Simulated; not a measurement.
# Fe2Se2, a composed functional: a self-consistent calculation at fixed positions

Program: an electronic-structure code (development build), plane waves with its own PAW datasets. The cell is a known structure type with other elements put in, at an estimated volume. It was generated, and needn't be a real material.

## Input

Lengths are in Å, energies in eV and positions fractional. Keys for the starting density, mixing and convergence are left out.

```yaml
crystal:
  lattice:
    - [3.460698, 0.0, 0.0]
    - [-1.730349, 2.997055, 0.0]
    - [0.0, 0.0, 6.048942]
  atoms:
    - { symbol: Fe, position: [0.0, 0.0, 0.0], spin: 4.0 }
    - { symbol: Fe, position: [0.0, 0.0, 0.5], spin: -4.0 }
    - { symbol: Se, position: [0.3333, 0.6667, 0.25] }
    - { symbol: Se, position: [0.6666, 0.3333, 0.75] }
kpoints:
  mp_grid: { grid: [6, 6, 3], shift: [0, 0, 0] }
magnetization:
  spin_polarized: true
scf:
  occupations: { method: fermi_dirac }
hamiltonian:
  pseudopotentials: { kind: paw }
  xc:
    exchange: pbe
    correlation: pbe
    exx: [{ coeff: 0.351, omega: 0.471 }, { coeff: 0.123 }]
basis:
  ecutwfc: 420
```

## Result

- Free energy: -19902.0341 eV per cell, -4975.5085 eV per atom (its zero depends on the PAW datasets)
- Energy extrapolated to zero smearing: -19902.0339 eV per cell
- Valence electrons: 64
- k-points at the start of the run: 34
- Spin: collinear
- Total spin moment of the cell: about 0.0 μB

Electrons near each atom are the smooth valence density's integral over a sphere (radii in Å: Fe 1.40, Se 1.40). The spheres may overlap, only waves up to 11 Å⁻¹ are summed, and the values aren't ionic charges. The spin moments are the program's own, from other spheres that don't overlap.

| Atom | Electrons | Spin moment, μB |
|---|---|---|
| Fe 1 | 15.49 | 3.41 |
| Fe 2 | 15.49 | -3.41 |
| Se 3 | 15.43 | 0.00 |
| Se 4 | 15.43 | 0.00 |

Long-wave Fourier components of the smooth valence density, as its integral over the cell times exp(-iG·r), in electrons:

| h k l | d, Å | Re | Im |
|---|---|---|---|
| 0 0 2 | 3.025 | 0.84 | 0.00 |
| 0 1 0 | 2.997 | 11.8 | 0.00 |
| 1 0 0 | 2.997 | 11.7 | 0.00 |
| 1 -1 0 | 2.997 | 11.7 | 0.00 |
| 0 1 1 | 2.686 | 17.4 | 0.00 |
| 0 1 -1 | 2.686 | -17.4 | 0.00 |
| 1 0 1 | 2.686 | -17.6 | -0.01 |
| 1 0 -1 | 2.686 | 17.6 | 0.01 |
| 1 -1 1 | 2.686 | 17.6 | 0.01 |
| 1 -1 -1 | 2.686 | -17.6 | -0.01 |
| 0 1 2 | 2.129 | 26.2 | 0.00 |
| 0 1 -2 | 2.129 | 26.2 | 0.00 |
| 1 0 2 | 2.129 | 26.2 | 0.00 |
| 1 0 -2 | 2.129 | 26.2 | 0.00 |

This state isn't known to be the ground state.
